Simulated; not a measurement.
# K2Se4Nb2, r2SCAN: a self-consistent calculation at fixed positions

Program: an electronic-structure code (development build), plane waves with its own PAW datasets. The cell is strained, with displaced atoms. It was generated, and needn't be a real material.

## Input

Lengths are in Å, energies in eV and positions fractional. Keys for the starting density, mixing and convergence are left out.

```yaml
crystal:
  lattice:
    - [3.41379, 0.008898, 0.032792]
    - [-1.699189, 3.002679, -0.017665]
    - [0.160569, -0.007174, 16.871073]
  atoms:
    - { symbol: K, position: [0.034953, 0.986902, 0.000978] }
    - { symbol: K, position: [0.996077, 0.962747, 0.49616] }
    - { symbol: Se, position: [0.397408, 0.641329, 0.147832] }
    - { symbol: Se, position: [0.726785, 0.354665, 0.662519] }
    - { symbol: Se, position: [0.350396, 0.630834, 0.34001] }
    - { symbol: Se, position: [0.652774, 0.339945, 0.851481] }
    - { symbol: Nb, position: [0.941334, 0.961844, 0.262971] }
    - { symbol: Nb, position: [0.983718, 0.017456, 0.748086] }
kpoints:
  mp_grid: { grid: [6, 6, 1], shift: [0.5, 0.5, 0.5] }
magnetization:
  spin_polarized: false
scf:
  occupations: { method: fermi_dirac }
  lower_state_search: "off"
hamiltonian:
  pseudopotentials: { kind: paw }
  xc: r2scan
basis:
  ecutwfc: 500
```

## Result

- Free energy: -34130.6458 eV per cell, -4266.3307 eV per atom (its zero depends on the PAW datasets)
- Energy extrapolated to zero smearing: -34130.6373 eV per cell
- Valence electrons: 108
- k-points at the start of the run: 18
- Spin: not polarised

Electrons near each atom are the smooth valence density's integral over a sphere (radii in Å: K 1.40, Se 1.40, Nb 1.40). The spheres may overlap, only waves up to 11 Å⁻¹ are summed, and the values aren't ionic charges.

| Atom | Electrons |
|---|---|
| K 1 | 7.92 |
| K 2 | 7.88 |
| Se 3 | 15.13 |
| Se 4 | 15.50 |
| Se 5 | 15.73 |
| Se 6 | 15.24 |
| Nb 7 | 11.72 |
| Nb 8 | 11.61 |

Long-wave Fourier components of the smooth valence density, as its integral over the cell times exp(-iG·r), in electrons:

| h k l | d, Å | Re | Im |
|---|---|---|---|
| 0 0 1 | 16.869 | 0.98 | -0.04 |
| 0 0 2 | 8.434 | -29.4 | 2.08 |
| 0 0 3 | 5.623 | 4.47 | -1.82 |
| 0 0 4 | 4.217 | -7.64 | -1.70 |
| 0 0 5 | 3.374 | -12.9 | 0.11 |
| 0 1 0 | 3.007 | -3.58 | 1.07 |
| 1 0 0 | 2.975 | -0.08 | 6.50 |
| 1 -1 0 | 2.962 | 9.48 | 3.40 |
| 0 1 -1 | 2.961 | -31.1 | -2.49 |
| 0 1 1 | 2.960 | 29.8 | 0.34 |
| 1 0 1 | 2.938 | -32.4 | 5.36 |
| 1 -1 1 | 2.926 | 33.6 | -10.2 |
| 1 0 -1 | 2.922 | 21.6 | -7.18 |
| 1 -1 -1 | 2.909 | -29.3 | 6.86 |

This state isn't known to be the ground state.
